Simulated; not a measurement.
# S4Ru4, r2SCAN: a self-consistent calculation at fixed positions

Program: an electronic-structure code (development build), plane waves with its own PAW datasets. The cell is a known structure type with other elements put in, at an estimated volume. It was generated, and needn't be a real material.

## Input

Lengths are in Å, energies in eV and positions fractional. Keys for the starting density, mixing and convergence are left out.

```yaml
crystal:
  lattice:
    - [6.93684, 0.0, 0.0]
    - [0.0, 4.088667, 0.0]
    - [0.0, 0.0, 5.368856]
  atoms:
    - { symbol: S, position: [0.181, 0.25, 0.128] }
    - { symbol: S, position: [0.319, 0.75, 0.628] }
    - { symbol: S, position: [0.681, 0.25, 0.372] }
    - { symbol: S, position: [0.819, 0.75, 0.872] }
    - { symbol: Ru, position: [0.037, 0.25, 0.615] }
    - { symbol: Ru, position: [0.463, 0.75, 0.115] }
    - { symbol: Ru, position: [0.537, 0.25, 0.885] }
    - { symbol: Ru, position: [0.963, 0.75, 0.385] }
kpoints:
  mp_grid: { grid: [3, 5, 4], shift: [0.0, 0.5, 0.5] }
magnetization:
  spin_polarized: false
scf:
  occupations: { method: gaussian, width: 0.2495 }
  lower_state_search: "off"
hamiltonian:
  pseudopotentials: { kind: paw }
  xc: r2scan
basis:
  ecutwfc: 500
```

## Result

- Free energy: -27180.1253 eV per cell, -3397.5157 eV per atom (its zero depends on the PAW datasets)
- Energy extrapolated to zero smearing: -27179.9404 eV per cell
- Valence electrons: 88
- k-points at the start of the run: 12
- Spin: not polarised

Electrons near each atom are the smooth valence density's integral over a sphere (radii in Å: S 1.32, Ru 1.40). The spheres may overlap, only waves up to 11 Å⁻¹ are summed, and the values aren't ionic charges.

| Atom | Electrons |
|---|---|
| S 1 | 5.09 |
| S 2 | 5.09 |
| S 3 | 5.09 |
| S 4 | 5.09 |
| Ru 5 | 14.90 |
| Ru 6 | 14.90 |
| Ru 7 | 14.90 |
| Ru 8 | 14.90 |

Long-wave Fourier components of the smooth valence density, as its integral over the cell times exp(-iG·r), in electrons:

| h k l | d, Å | Re | Im |
|---|---|---|---|
| 1 0 1 | 4.246 | -31.0 | 0.00 |
| 1 0 -1 | 4.246 | -31.0 | 0.00 |
| 2 0 0 | 3.468 | 30.3 | 0.00 |
| 0 1 1 | 3.253 | 18.7 | 0.00 |
| 0 1 -1 | 3.253 | -18.7 | 0.00 |
| 1 1 1 | 2.945 | 0.37 | 0.00 |
| 1 1 -1 | 2.945 | 0.37 | 0.00 |
| 1 -1 1 | 2.945 | -0.37 | 0.00 |
| 1 -1 -1 | 2.945 | -0.37 | 0.00 |
| 2 0 1 | 2.913 | 5.68 | 0.00 |
| 2 0 -1 | 2.913 | -5.68 | 0.00 |
| 0 0 2 | 2.684 | 4.52 | 0.00 |
| 2 1 0 | 2.645 | -21.1 | 0.00 |
| 2 -1 0 | 2.645 | 21.1 | 0.00 |

This state isn't known to be the ground state.
